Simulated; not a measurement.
# Te2Rh2, r2SCAN: a self-consistent calculation at fixed positions

Program: an electronic-structure code (development build), plane waves with its own PAW datasets. The cell is a known structure type with other elements put in, at an estimated volume. It was generated, and needn't be a real material.

## Input

Lengths are in Å, energies in eV and positions fractional. Keys for the starting density, mixing and convergence are left out.

```yaml
crystal:
  lattice:
    - [1.962569, 3.399265, 0.0]
    - [-1.962569, 3.399265, 0.0]
    - [0.0, 0.0, 5.946851]
  atoms:
    - { symbol: Te, position: [0.3333, 0.3334, 0.25] }
    - { symbol: Te, position: [0.6666, 0.6667, 0.75] }
    - { symbol: Rh, position: [0.0, 0.0, 0.0] }
    - { symbol: Rh, position: [0.0, 0.0, 0.5] }
kpoints:
  mp_grid: { grid: [5, 5, 3], shift: [0.0, 0.0, 0.5] }
magnetization:
  spin_polarized: false
scf:
  occupations: { method: fermi_dirac }
  lower_state_search: "off"
hamiltonian:
  pseudopotentials: { kind: paw }
  xc: r2scan
basis:
  ecutwfc: 500
```

## Result

- Free energy: -26821.5735 eV per cell, -6705.3934 eV per atom (its zero depends on the PAW datasets)
- Energy extrapolated to zero smearing: -26821.5484 eV per cell
- Valence electrons: 66
- k-points at the start of the run: 18
- Spin: not polarised

Electrons near each atom are the smooth valence density's integral over a sphere (radii in Å: Te 1.40, Rh 1.40). The spheres may overlap, only waves up to 11 Å⁻¹ are summed, and the values aren't ionic charges.

| Atom | Electrons |
|---|---|
| Te 1 | 14.23 |
| Te 2 | 14.23 |
| Rh 3 | 16.38 |
| Rh 4 | 16.38 |

Long-wave Fourier components of the smooth valence density, as its integral over the cell times exp(-iG·r), in electrons:

| h k l | d, Å | Re | Im |
|---|---|---|---|
| 0 1 0 | 3.399 | 13.3 | 0.00 |
| 1 0 0 | 3.399 | 13.3 | 0.00 |
| 1 1 0 | 3.399 | 13.3 | 0.00 |
| 0 0 2 | 2.973 | 2.90 | 0.00 |
| 0 1 1 | 2.951 | -16.0 | 0.01 |
| 0 1 -1 | 2.951 | 16.0 | -0.01 |
| 1 0 1 | 2.951 | -16.0 | -0.01 |
| 1 0 -1 | 2.951 | 16.0 | 0.01 |
| 1 1 1 | 2.951 | 16.0 | 0.00 |
| 1 1 -1 | 2.951 | -16.0 | 0.00 |
| 0 1 2 | 2.238 | 22.6 | 0.00 |
| 0 1 -2 | 2.238 | 22.6 | 0.00 |
| 1 0 2 | 2.238 | 22.6 | 0.00 |
| 1 0 -2 | 2.238 | 22.6 | 0.00 |

This state isn't known to be the ground state.
